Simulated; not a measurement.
# PdHgCl6Cs2, PBE: a self-consistent calculation at fixed positions

Program: an electronic-structure code (development build), plane waves with its own PAW datasets. The cell matches entry 1534699 of the Crystallography Open Database, at 1.031 times its volume per atom.

## Input

Lengths are in Å, energies in eV and positions fractional. Keys for the starting density, mixing and convergence are left out.

```yaml
crystal:
  lattice:
    - [0.0, 7.507793, 0.0]
    - [7.507793, 0.0, 0.0]
    - [3.753896, 3.753896, -5.492447]
  atoms:
    - { symbol: Pd, position: [0.0, 0.0, 0.0] }
    - { symbol: Hg, position: [0.5, 0.5, 0.0] }
    - { symbol: Cl, position: [0.288, 0.288, 0.424] }
    - { symbol: Cl, position: [0.712, 0.712, 0.576] }
    - { symbol: Cs, position: [0.75, 0.25, 0.5] }
    - { symbol: Cs, position: [0.25, 0.75, 0.5] }
    - { symbol: Cl, position: [0.218, 0.218, 0.0] }
    - { symbol: Cl, position: [0.218, 0.782, 0.0] }
    - { symbol: Cl, position: [0.782, 0.782, 1.0] }
    - { symbol: Cl, position: [0.782, 0.218, 1.0] }
kpoints:
  mp_grid: { grid: [3, 3, 4], shift: [0.0, 0.0, 0.5] }
magnetization:
  spin_polarized: false
scf:
  occupations: { method: fermi_dirac }
  lower_state_search: "off"
hamiltonian:
  pseudopotentials: { kind: paw }
  xc: pbe
basis:
  ecutwfc: 420
```

## Result

- Free energy: -38616.6640 eV per cell, -3861.6664 eV per atom (its zero depends on the PAW datasets)
- Energy extrapolated to zero smearing: -38616.6634 eV per cell
- Valence electrons: 98
- k-points at the start of the run: 12
- Spin: not polarised

Electrons near each atom are the smooth valence density's integral over a sphere (radii in Å: Pd 1.40, Hg 1.40, Cl 1.28, Cs 1.40). The spheres may overlap, only waves up to 11 Å⁻¹ are summed, and the values aren't ionic charges.

| Atom | Electrons |
|---|---|
| Pd 1 | 17.37 |
| Hg 2 | 18.58 |
| Cl 3 | 6.22 |
| Cl 4 | 6.22 |
| Cs 5 | 6.67 |
| Cs 6 | 6.67 |
| Cl 7 | 6.24 |
| Cl 8 | 6.24 |
| Cl 9 | 6.24 |
| Cl 10 | 6.24 |

Long-wave Fourier components of the smooth valence density, as its integral over the cell times exp(-iG·r), in electrons:

| h k l | d, Å | Re | Im |
|---|---|---|---|
| 0 1 1 | 6.198 | 0.45 | 0.00 |
| 1 0 1 | 6.198 | 0.45 | 0.00 |
| 0 1 0 | 6.198 | 0.45 | 0.00 |
| 1 0 0 | 6.198 | 0.45 | 0.00 |
| 0 0 1 | 5.492 | 33.0 | 0.00 |
| 1 -1 0 | 5.309 | 32.3 | 0.00 |
| 1 1 1 | 5.309 | 32.3 | 0.00 |
| 1 1 2 | 3.817 | 29.4 | 0.00 |
| 1 -1 1 | 3.817 | 29.4 | 0.00 |
| 1 -1 -1 | 3.817 | 29.4 | 0.00 |
| 1 1 0 | 3.817 | 29.4 | 0.00 |
| 0 2 1 | 3.754 | 28.7 | 0.00 |
| 2 0 1 | 3.754 | 28.7 | 0.00 |
| 0 1 2 | 3.291 | 7.39 | 0.00 |

This state isn't known to be the ground state.
